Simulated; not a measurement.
# Bi2N4Th4, a composed functional: a self-consistent calculation at fixed positions

Program: an electronic-structure code (development build), plane waves with its own PAW datasets. The cell is a known structure type with other elements put in, at an estimated volume, with no exact symmetry. It was generated, and needn't be a real material.

## Input

Lengths are in Å, energies in eV and positions fractional. Keys for the starting density, mixing and convergence are left out.

```yaml
crystal:
  lattice:
    - [0.11648486, 8.11549586, -0.117386]
    - [4.16580419, 0.05824192, 0.00211855]
    - [2.10848285, 2.15608133, -7.18250603]
  atoms:
    - { symbol: Bi, position: [0.005721, 0.023083, 0.970725] }
    - { symbol: Bi, position: [0.499964, 0.001091, 0.993237] }
    - { symbol: "N", position: [0.11896, 0.753345, 0.485057] }
    - { symbol: "N", position: [0.621406, 0.751521, 0.505433] }
    - { symbol: "N", position: [0.378542, 0.263853, 0.501339] }
    - { symbol: "N", position: [0.883067, 0.246507, 0.495903] }
    - { symbol: Th, position: [0.18698, 0.367538, 0.293247] }
    - { symbol: Th, position: [0.686332, 0.366114, 0.30598] }
    - { symbol: Th, position: [0.328223, 0.661134, 0.659657] }
    - { symbol: Th, position: [0.821, 0.625361, 0.707339] }
kpoints:
  mp_grid: { grid: [3, 5, 3], shift: [0.5, 0.0, 0.5] }
magnetization:
  spin_polarized: false
scf:
  occupations: { method: fermi_dirac }
  lower_state_search: "off"
hamiltonian:
  pseudopotentials: { kind: paw }
  xc: { exchange: { b88: 0.8, rpw86: 0.2 }, correlation: pbe }
basis:
  ecutwfc: 420
```

## Result

- Free energy: -79628.2215 eV per cell, -7962.8222 eV per atom (its zero depends on the PAW datasets)
- Energy extrapolated to zero smearing: -79628.1404 eV per cell
- Valence electrons: 98
- k-points at the start of the run: 23
- Spin: not polarised

Electrons near each atom are the smooth valence density's integral over a sphere (radii in Å: Bi 1.40, N 1.02, Th 1.40). The spheres may overlap, only waves up to 11 Å⁻¹ are summed, and the values aren't ionic charges.

| Atom | Electrons |
|---|---|
| Bi 1 | 12.92 |
| Bi 2 | 12.91 |
| N 3 | 4.79 |
| N 4 | 4.82 |
| N 5 | 4.87 |
| N 6 | 4.75 |
| Th 7 | 8.51 |
| Th 8 | 8.51 |
| Th 9 | 8.67 |
| Th 10 | 8.48 |

Long-wave Fourier components of the smooth valence density, as the integral over the cell of the density times exp(-iG·r), in electrons:

| h k l | d, Å | Re | Im |
|---|---|---|---|
| 1 0 0 | 7.746 | -0.30 | -0.37 |
| 0 0 1 | 7.152 | -6.63 | 1.74 |
| 1 0 1 | 6.266 | -0.37 | 2.39 |
| 1 0 -1 | 4.614 | 2.18 | -0.27 |
| 0 1 0 | 4.000 | 4.73 | -1.07 |
| 0 1 1 | 3.997 | 9.28 | 0.46 |
| 2 0 1 | 3.931 | 7.70 | 1.76 |
| 2 0 0 | 3.873 | 6.23 | 0.36 |
| 1 1 1 | 3.722 | -0.37 | -0.85 |
| 1 0 2 | 3.692 | -3.58 | 2.47 |
| 1 -1 0 | 3.640 | -0.49 | 0.94 |
| 0 0 2 | 3.576 | 19.0 | 3.44 |
| 1 1 0 | 3.475 | 0.44 | -2.59 |
| 1 -1 -1 | 3.403 | -0.10 | -1.28 |

This state isn't known to be the ground state.
